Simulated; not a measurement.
# NBiNdGd2, r2SCAN: a self-consistent calculation at fixed positions

Program: an electronic-structure code (development build), plane waves with its own PAW datasets. The cell is a crystal's, with a point defect. It was generated, and needn't be a real material.

## Input

Lengths are in Å, energies in eV and positions fractional. Keys for the starting density, mixing and convergence are left out.

```yaml
crystal:
  lattice:
    - [5.104472, 0.009728, 0.034801]
    - [0.009728, 5.04205, -0.023159]
    - [0.034801, -0.023159, 5.020515]
  atoms:
    - { symbol: "N", position: [0.507841, 0.531549, 0.494591] }
    - { symbol: Bi, position: [0.007253, 0.980664, 0.999174] }
    - { symbol: Nd, position: [0.975621, 0.476541, 0.510052] }
    - { symbol: Gd, position: [0.473613, 0.000247, 0.496915] }
    - { symbol: Gd, position: [0.527683, 0.538897, 0.006589] }
kpoints:
  mp_grid: { grid: [4, 4, 4], shift: [0.0, 0.5, 0.0] }
magnetization:
  spin_polarized: false
scf:
  occupations: { method: gaussian, width: 0.2679 }
  lower_state_search: standard
hamiltonian:
  pseudopotentials: { kind: paw }
  xc: r2scan
basis:
  ecutwfc: 500
```

## Result

- Free energy: -38820.5454 eV per cell, -7764.1091 eV per atom (its zero depends on the PAW datasets)
- Energy extrapolated to zero smearing: -38820.2789 eV per cell
- Valence electrons: 70
- k-points at the start of the run: 32
- Spin: not polarised

Electrons near each atom are the smooth valence density's integral over a sphere (radii in Å: N 1.02, Bi 1.40, Nd 1.40, Gd 1.40). The spheres may overlap, only waves up to 11 Å⁻¹ are summed, and the values aren't ionic charges.

| Atom | Electrons |
|---|---|
| N 1 | 4.80 |
| Bi 2 | 12.97 |
| Nd 3 | 11.60 |
| Gd 4 | 15.92 |
| Gd 5 | 15.92 |

Long-wave Fourier components of the smooth valence density, as its integral over the cell times exp(-iG·r), in electrons:

| h k l | d, Å | Re | Im |
|---|---|---|---|
| 1 0 0 | 5.104 | -11.0 | 1.42 |
| 0 1 0 | 5.042 | -2.54 | 4.31 |
| 0 0 1 | 5.020 | -3.06 | -0.33 |
| 1 0 1 | 3.604 | 5.61 | 3.65 |
| 1 1 0 | 3.594 | 4.84 | -9.57 |
| 1 -1 0 | 3.580 | 5.45 | -2.20 |
| 0 1 -1 | 3.574 | -2.79 | 4.50 |
| 1 0 -1 | 3.555 | 5.61 | 0.83 |
| 0 1 1 | 3.541 | -2.39 | 4.35 |
| 1 -1 1 | 2.937 | 31.2 | 0.00 |
| 1 1 1 | 2.927 | 29.9 | 0.14 |
| 1 1 -1 | 2.918 | 30.1 | 1.44 |
| 1 -1 -1 | 2.893 | 30.6 | 1.42 |
| 2 0 0 | 2.552 | 31.6 | 0.52 |

This state isn't known to be the ground state.
